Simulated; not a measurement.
# C8Ca4, r2SCAN: a self-consistent calculation at fixed positions

Program: an electronic-structure code (development build), plane waves with its own PAW datasets. The cell is strained, with displaced atoms. It was generated, and needn't be a real material.

## Input

Lengths are in Å, energies in eV and positions fractional. Keys for the starting density, mixing and convergence are left out.

```yaml
crystal:
  lattice:
    - [4.12860183, 5.84658542, -0.03535496]
    - [4.22058112, -5.92656527, 0.01318527]
    - [0.17854367, 0.24651515, -3.99325194]
  atoms:
    - { symbol: C, position: [0.32142678, 0.08174159, 0.83838198] }
    - { symbol: C, position: [0.68770056, 0.95117918, 0.19429131] }
    - { symbol: Ca, position: [0.53657099, 0.26087059, 0.24413496] }
    - { symbol: Ca, position: [0.47750956, 0.75280391, 0.70318211] }
    - { symbol: Ca, position: [0.99706643, 0.7797868, 0.21506469] }
    - { symbol: Ca, position: [0.03531963, 0.23056428, 0.78479249] }
    - { symbol: C, position: [0.20539261, 0.95326831, 0.68858979] }
    - { symbol: C, position: [0.81074695, 0.07209748, 0.30142439] }
    - { symbol: C, position: [0.76354956, 0.4209767, 0.68544986] }
    - { symbol: C, position: [0.23302091, 0.56831994, 0.31633885] }
    - { symbol: C, position: [0.75012122, 0.53927551, 0.81352416] }
    - { symbol: C, position: [0.26269564, 0.44990133, 0.14632829] }
kpoints:
  mp_grid: { grid: [3, 3, 5], shift: [0.0, 0.5, 0.5] }
magnetization:
  spin_polarized: false
scf:
  occupations: { method: fermi_dirac }
  lower_state_search: "off"
hamiltonian:
  pseudopotentials: { kind: paw }
  xc: r2scan
basis:
  ecutwfc: 500
```

## Result

- Free energy: -9295.1569 eV per cell, -774.5964 eV per atom (its zero depends on the PAW datasets)
- Energy extrapolated to zero smearing: -9295.1569 eV per cell
- Valence electrons: 72
- k-points at the start of the run: 23
- Spin: not polarised

Electrons near each atom are the smooth valence density's integral over a sphere (radii in Å: C 1.06, Ca 1.40). The spheres may overlap, only waves up to 11 Å⁻¹ are summed, and the values aren't ionic charges.

| Atom | Electrons |
|---|---|
| C 1 | 4.39 |
| C 2 | 4.61 |
| Ca 3 | 8.44 |
| Ca 4 | 8.36 |
| Ca 5 | 8.35 |
| Ca 6 | 8.43 |
| C 7 | 4.40 |
| C 8 | 4.61 |
| C 9 | 4.92 |
| C 10 | 4.52 |
| C 11 | 4.90 |
| C 12 | 4.53 |

Long-wave Fourier components of the smooth valence density, as its integral over the cell times exp(-iG·r), in electrons:

| h k l | d, Å | Re | Im |
|---|---|---|---|
| 0 1 0 | 6.866 | 2.02 | -1.83 |
| 1 0 0 | 6.735 | -0.09 | -0.92 |
| 1 -1 0 | 5.873 | -0.17 | -0.40 |
| 1 1 0 | 4.169 | 3.63 | -0.19 |
| 0 0 1 | 3.992 | 2.44 | -0.20 |
| 1 -2 0 | 3.572 | 2.59 | 1.27 |
| 1 0 1 | 3.555 | 5.30 | -0.91 |
| 2 -1 0 | 3.517 | 8.31 | -1.79 |
| 0 1 1 | 3.452 | 0.92 | -3.26 |
| 0 1 -1 | 3.450 | -0.81 | -1.93 |
| 0 2 0 | 3.433 | -8.87 | 1.00 |
| 1 -1 1 | 3.408 | -1.14 | -0.88 |
| 2 0 0 | 3.367 | 4.37 | -2.49 |
| 1 0 -1 | 3.324 | -1.20 | -0.64 |

This state isn't known to be the ground state.
